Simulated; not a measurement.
# Ge2S2Li2, a composed functional: a self-consistent calculation at fixed positions

Program: an electronic-structure code (development build), plane waves with its own PAW datasets. The cell is a known structure type with other elements put in, then strained and with its atoms displaced. It was generated, and needn't be a real material.

## Input

Lengths are in Å, energies in eV and positions fractional. Keys for the starting density, mixing and convergence are left out.

```yaml
crystal:
  lattice:
    - [3.519929, 0.004155, 0.000996]
    - [0.004155, 3.535937, 0.011065]
    - [0.00217, 0.024113, 7.681972]
  atoms:
    - { symbol: Ge, position: [0.030893, 0.530967, 0.643368] }
    - { symbol: Ge, position: [0.487293, 0.965098, 0.354014] }
    - { symbol: S, position: [0.995117, 0.97286, 0.995226] }
    - { symbol: S, position: [0.500623, 0.467165, 0.989775] }
    - { symbol: Li, position: [0.019434, 0.500842, 0.300268] }
    - { symbol: Li, position: [0.483421, 0.968545, 0.705952] }
kpoints:
  mp_grid: { grid: [5, 5, 3], shift: [0.0, 0.5, 0.0] }
magnetization:
  spin_polarized: false
scf:
  occupations: { method: cold, width: 0.0533 }
  lower_state_search: "off"
hamiltonian:
  pseudopotentials: { kind: paw }
  xc: { exchange: { rpw86: 0.59, pbe: 0.41 }, correlation: pbe }
total_charge: 2
basis:
  ecutwfc: 420
```

## Result

- Free energy: -10873.2800 eV per cell, -1812.2133 eV per atom (its zero depends on the PAW datasets)
- Energy extrapolated to zero smearing: -10873.2805 eV per cell
- Valence electrons: 44
- k-points at the start of the run: 38
- Spin: not polarised

Electrons near each atom are the smooth valence density's integral over a sphere (radii in Å: Ge 1.40, S 1.32, Li 1.40). The spheres may overlap, only waves up to 11 Å⁻¹ are summed, and the values aren't ionic charges.

| Atom | Electrons |
|---|---|
| Ge 1 | 12.35 |
| Ge 2 | 12.34 |
| S 3 | 4.98 |
| S 4 | 4.98 |
| Li 5 | 2.81 |
| Li 6 | 2.85 |

Long-wave Fourier components of the smooth valence density, as its integral over the cell times exp(-iG·r), in electrons:

| h k l | d, Å | Re | Im |
|---|---|---|---|
| 0 0 1 | 7.682 | -7.07 | 0.39 |
| 0 0 2 | 3.841 | -1.81 | 0.71 |
| 0 1 0 | 3.536 | -0.07 | 4.60 |
| 1 0 0 | 3.520 | -0.18 | -3.21 |
| 0 1 1 | 3.220 | 0.14 | -14.5 |
| 0 1 -1 | 3.204 | 0.39 | 9.05 |
| 1 0 1 | 3.201 | 0.74 | 13.6 |
| 1 0 -1 | 3.199 | -0.94 | -9.82 |
| 0 1 2 | 2.610 | -0.27 | 13.4 |
| 1 0 2 | 2.596 | -0.55 | -14.1 |
| 1 0 -2 | 2.594 | 1.35 | 16.0 |
| 0 1 -2 | 2.593 | -0.31 | -15.9 |
| 0 0 3 | 2.561 | 22.0 | 0.72 |
| 1 1 0 | 2.498 | -15.8 | 1.15 |

This state isn't known to be the ground state.
